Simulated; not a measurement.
# FeO3Ba, PBE: a self-consistent calculation at fixed positions

Program: an electronic-structure code (development build), plane waves with its own PAW datasets. The cell is strained, with displaced atoms. It was generated, and needn't be a real material.

## Input

Lengths are in Å, energies in eV and positions fractional. Keys for the starting density, mixing and convergence are left out.

```yaml
crystal:
  lattice:
    - [4.078056, -0.019238, -0.001268]
    - [-0.019238, 4.076614, 0.014]
    - [-0.001268, 0.014, 4.058142]
  atoms:
    - { symbol: Fe, position: [0.47667, 0.553153, 0.46284] }
    - { symbol: O, position: [0.527361, 0.45488, 0.980922] }
    - { symbol: O, position: [0.963553, 0.456888, 0.508328] }
    - { symbol: O, position: [0.526274, 0.031765, 0.467284] }
    - { symbol: Ba, position: [0.024262, 0.009075, 0.023693] }
kpoints:
  mp_grid: { grid: [5, 5, 5], shift: [0.0, 0.5, 0.5] }
magnetization:
  spin_polarized: false
scf:
  occupations: { method: fermi_dirac }
  lower_state_search: "off"
hamiltonian:
  pseudopotentials: { kind: paw }
  xc: pbe
basis:
  ecutwfc: 420
```

## Result

- Free energy: -12132.3680 eV per cell, -2426.4736 eV per atom (its zero depends on the PAW datasets)
- Energy extrapolated to zero smearing: -12132.2452 eV per cell
- Valence electrons: 44
- k-points at the start of the run: 63
- Spin: not polarised

Electrons near each atom are the smooth valence density's integral over a sphere (radii in Å: Fe 1.40, O 0.95, Ba 1.40). The spheres may overlap, only waves up to 11 Å⁻¹ are summed, and the values aren't ionic charges.

| Atom | Electrons |
|---|---|
| Fe 1 | 15.79 |
| O 2 | 5.53 |
| O 3 | 5.53 |
| O 4 | 5.55 |
| Ba 5 | 7.42 |

Long-wave Fourier components of the smooth valence density, as the integral over the cell of the density times exp(-iG·r), in electrons:

| h k l | d, Å | Re | Im |
|---|---|---|---|
| 1 0 0 | 4.078 | -12.6 | 0.20 |
| 0 1 0 | 4.076 | -11.7 | 0.08 |
| 0 0 1 | 4.058 | -12.3 | -3.95 |
| 1 -1 0 | 2.897 | 8.16 | 2.95 |
| 0 1 1 | 2.886 | 9.98 | -2.57 |
| 1 0 -1 | 2.877 | 9.83 | -2.50 |
| 1 0 1 | 2.876 | 8.93 | 2.80 |
| 1 1 0 | 2.869 | 10.3 | -2.77 |
| 0 1 -1 | 2.866 | 8.20 | -3.27 |
| 1 -1 -1 | 2.364 | 2.87 | -4.89 |
| 1 -1 1 | 2.352 | 5.16 | -7.51 |
| 1 1 1 | 2.348 | 2.55 | 0.74 |
| 1 1 -1 | 2.338 | 2.86 | 3.76 |
| 2 0 0 | 2.039 | 17.6 | 1.51 |

This state isn't known to be the ground state. Spin polarisation was switched off, and a magnetic state may lie much lower.
